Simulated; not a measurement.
# Mn3Pd, r2SCAN: a self-consistent calculation at fixed positions

Program: an electronic-structure code (development build), plane waves with its own PAW datasets. The cell is a known structure type with other elements put in, at an estimated volume. It was generated, and needn't be a real material.

## Input

Lengths are in Å, energies in eV and positions fractional. Keys for the starting density, mixing and convergence are left out.

```yaml
crystal:
  lattice:
    - [3.939021, 0.0, 0.0]
    - [0.0, 3.939021, 0.0]
    - [0.0, 0.0, 3.939021]
  atoms:
    - { symbol: Mn, position: [0.0, 0.5, 0.5] }
    - { symbol: Mn, position: [0.5, 0.0, 0.5] }
    - { symbol: Mn, position: [0.5, 0.5, 0.0] }
    - { symbol: Pd, position: [0.0, 0.0, 0.0] }
kpoints:
  mp_grid: { grid: [5, 5, 5], shift: [0.0, 0.0, 0.0] }
magnetization:
  spin_polarized: false
scf:
  occupations: { method: fermi_dirac, width: 0.0401 }
  lower_state_search: "off"
hamiltonian:
  pseudopotentials: { kind: paw }
  xc: r2scan
basis:
  ecutwfc: 500
```

## Result

- Free energy: -18692.9564 eV per cell, -4673.2391 eV per atom (its zero depends on the PAW datasets)
- Energy extrapolated to zero smearing: -18692.9321 eV per cell
- Valence electrons: 63
- k-points at the start of the run: 10
- Spin: not polarised

Electrons near each atom are the smooth valence density's integral over a sphere (radii in Å: Mn 1.40, Pd 1.40). The spheres may overlap, only waves up to 11 Å⁻¹ are summed, and the values aren't ionic charges.

| Atom | Electrons |
|---|---|
| Mn 1 | 14.24 |
| Mn 2 | 14.24 |
| Mn 3 | 14.24 |
| Pd 4 | 17.31 |

Long-wave Fourier components of the smooth valence density, as its integral over the cell times exp(-iG·r), in electrons:

| h k l | d, Å | Re | Im |
|---|---|---|---|
| 0 0 1 | 3.939 | 1.91 | 0.00 |
| 0 1 0 | 3.939 | 1.91 | 0.00 |
| 1 0 0 | 3.939 | 1.91 | 0.00 |
| 0 1 1 | 2.785 | 1.06 | 0.00 |
| 0 1 -1 | 2.785 | 1.06 | 0.00 |
| 1 0 1 | 2.785 | 1.06 | 0.00 |
| 1 0 -1 | 2.785 | 1.06 | 0.00 |
| 1 1 0 | 2.785 | 1.06 | 0.00 |
| 1 -1 0 | 2.785 | 1.06 | 0.00 |
| 1 1 1 | 2.274 | 33.9 | 0.00 |
| 1 1 -1 | 2.274 | 33.9 | 0.00 |
| 1 -1 1 | 2.274 | 33.9 | 0.00 |
| 1 -1 -1 | 2.274 | 33.9 | 0.00 |
| 0 0 2 | 1.970 | 29.1 | 0.00 |

This state isn't known to be the ground state.
